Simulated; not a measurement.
# Ag4Cd4, a composed functional: a self-consistent calculation at fixed positions

Program: an electronic-structure code (development build), plane waves with its own PAW datasets. The cell is a known structure type with other elements put in, at an estimated volume, with no exact symmetry. It was generated, and needn't be a real material.

## Input

Lengths are in Å, energies in eV and positions fractional. Keys for the starting density, mixing and convergence are left out.

```yaml
crystal:
  lattice:
    - [6.57789451, 3.27107211, -0.05046857]
    - [-0.0594861, 6.6611174, -0.00719626]
    - [-0.02343473, -0.00359813, 3.31704326]
  atoms:
    - { symbol: Ag, position: [0.987614, 0.010779, 0.993045] }
    - { symbol: Ag, position: [0.985877, 0.503946, 0.999891] }
    - { symbol: Ag, position: [0.506871, 0.260265, 0.988336] }
    - { symbol: Ag, position: [0.49992, 0.750837, 0.00731] }
    - { symbol: Cd, position: [0.249514, 0.128091, 0.498831] }
    - { symbol: Cd, position: [0.249891, 0.623537, 0.515053] }
    - { symbol: Cd, position: [0.749257, 0.374944, 0.499987] }
    - { symbol: Cd, position: [0.759022, 0.859583, 0.49603] }
kpoints:
  mp_grid: { grid: [3, 3, 5], shift: [0.5, 0.0, 0.0] }
magnetization:
  spin_polarized: false
scf:
  occupations: { method: fermi_dirac }
  lower_state_search: "off"
hamiltonian:
  pseudopotentials: { kind: paw }
  xc: { exchange: { slater: 0.74, pbe: 0.26 }, correlation: pbesol }
basis:
  ecutwfc: 420
```

## Result

- Free energy: -62338.3743 eV per cell, -7792.2968 eV per atom (its zero depends on the PAW datasets)
- Energy extrapolated to zero smearing: -62338.3261 eV per cell
- Valence electrons: 156
- k-points at the start of the run: 23
- Spin: not polarised

Electrons near each atom are the smooth valence density's integral over a sphere (radii in Å: Ag 1.40, Cd 1.40). The spheres may overlap, only waves up to 11 Å⁻¹ are summed, and the values aren't ionic charges.

| Atom | Electrons |
|---|---|
| Ag 1 | 18.09 |
| Ag 2 | 18.12 |
| Ag 3 | 18.08 |
| Ag 4 | 18.09 |
| Cd 5 | 18.77 |
| Cd 6 | 18.78 |
| Cd 7 | 18.86 |
| Cd 8 | 18.83 |

Long-wave Fourier components of the smooth valence density, as its integral over the cell times exp(-iG·r), in electrons:

| h k l | d, Å | Re | Im |
|---|---|---|---|
| 1 0 0 | 6.606 | 0.91 | 3.59 |
| 0 1 0 | 5.991 | -2.67 | 0.10 |
| 1 1 0 | 5.905 | 1.01 | -1.13 |
| 1 -1 0 | 3.704 | 2.06 | -1.02 |
| 2 1 0 | 3.644 | -2.00 | -0.22 |
| 1 2 0 | 3.330 | -3.38 | -4.51 |
| 0 0 1 | 3.317 | -3.30 | 1.86 |
| 2 0 0 | 3.303 | -3.64 | 4.71 |
| 0 2 0 | 2.995 | -2.90 | -0.81 |
| 1 0 -1 | 2.981 | -2.20 | 2.39 |
| 2 2 0 | 2.953 | 1.56 | 4.67 |
| 1 0 1 | 2.947 | 0.63 | 2.76 |
| 0 1 1 | 2.907 | 1.22 | -1.72 |
| 1 1 -1 | 2.902 | 4.07 | -2.43 |

This state isn't known to be the ground state.
